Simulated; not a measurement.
# O7Be4Te, r2SCAN: a self-consistent calculation at fixed positions

Program: an electronic-structure code (development build), plane waves with its own PAW datasets. The cell matches entry 2106455 of the Crystallography Open Database, at 0.978 times its volume per atom.

## Input

Lengths are in Å, energies in eV and positions fractional. Keys for the starting density, mixing and convergence are left out.

```yaml
crystal:
  lattice:
    - [0.0, 3.760466, 3.760466]
    - [3.760466, 0.0, 3.760466]
    - [3.760466, 3.760466, 0.0]
  atoms:
    - { symbol: O, position: [0.75, 0.75, 0.75] }
    - { symbol: O, position: [0.7468, 0.2532, 0.2532] }
    - { symbol: O, position: [0.7468, 0.2532, 0.7468] }
    - { symbol: O, position: [0.2532, 0.7468, 0.7468] }
    - { symbol: O, position: [0.2532, 0.7468, 0.2532] }
    - { symbol: O, position: [0.7468, 0.7468, 0.2532] }
    - { symbol: O, position: [0.2532, 0.2532, 0.7468] }
    - { symbol: Be, position: [0.627, 0.627, 0.627] }
    - { symbol: Be, position: [0.119, 0.627, 0.627] }
    - { symbol: Be, position: [0.627, 0.627, 0.119] }
    - { symbol: Be, position: [0.627, 0.119, 0.627] }
    - { symbol: Te, position: [0.0, 0.0, 0.0] }
kpoints:
  mp_grid: { grid: [4, 4, 4], shift: [0.0, 0.0, 0.0] }
magnetization:
  spin_polarized: false
scf:
  occupations: { method: fermi_dirac }
  lower_state_search: "off"
hamiltonian:
  pseudopotentials: { kind: paw }
  xc: r2scan
basis:
  ecutwfc: 500
```

## Result

- Free energy: -11358.3071 eV per cell, -946.5256 eV per atom (its zero depends on the PAW datasets)
- Energy extrapolated to zero smearing: -11358.3071 eV per cell
- Valence electrons: 66
- k-points at the start of the run: 8
- Spin: not polarised

Electrons near each atom are the smooth valence density's integral over a sphere (radii in Å: O 0.95, Be 1.31, Te 1.40). The spheres may overlap, only waves up to 11 Å⁻¹ are summed, and the values aren't ionic charges.

| Atom | Electrons |
|---|---|
| O 1 | 6.03 |
| O 2 | 5.94 |
| O 3 | 5.94 |
| O 4 | 5.94 |
| O 5 | 5.94 |
| O 6 | 5.94 |
| O 7 | 5.94 |
| Be 8 | 4.74 |
| Be 9 | 4.74 |
| Be 10 | 4.74 |
| Be 11 | 4.74 |
| Te 12 | 15.45 |

Long-wave Fourier components of the smooth valence density, as the integral over the cell of the density times exp(-iG·r), in electrons:

| h k l | d, Å | Re | Im |
|---|---|---|---|
| 0 0 1 | 4.342 | 9.63 | 6.69 |
| 0 1 0 | 4.342 | 9.63 | 6.69 |
| 1 0 0 | 4.342 | 9.63 | 6.69 |
| 1 1 1 | 4.342 | 9.63 | -6.69 |
| 0 1 1 | 3.760 | 15.5 | 0.00 |
| 1 0 1 | 3.760 | 15.5 | 0.00 |
| 1 1 0 | 3.760 | 15.5 | 0.00 |
| 0 1 -1 | 2.659 | 3.97 | 0.00 |
| 1 0 -1 | 2.659 | 3.97 | 0.00 |
| 1 1 2 | 2.659 | 3.97 | 0.00 |
| 1 2 1 | 2.659 | 3.97 | 0.00 |
| 1 -1 0 | 2.659 | 3.97 | 0.00 |
| 2 1 1 | 2.659 | 3.97 | 0.00 |
| 0 1 2 | 2.268 | 7.54 | -3.43 |

This state isn't known to be the ground state.
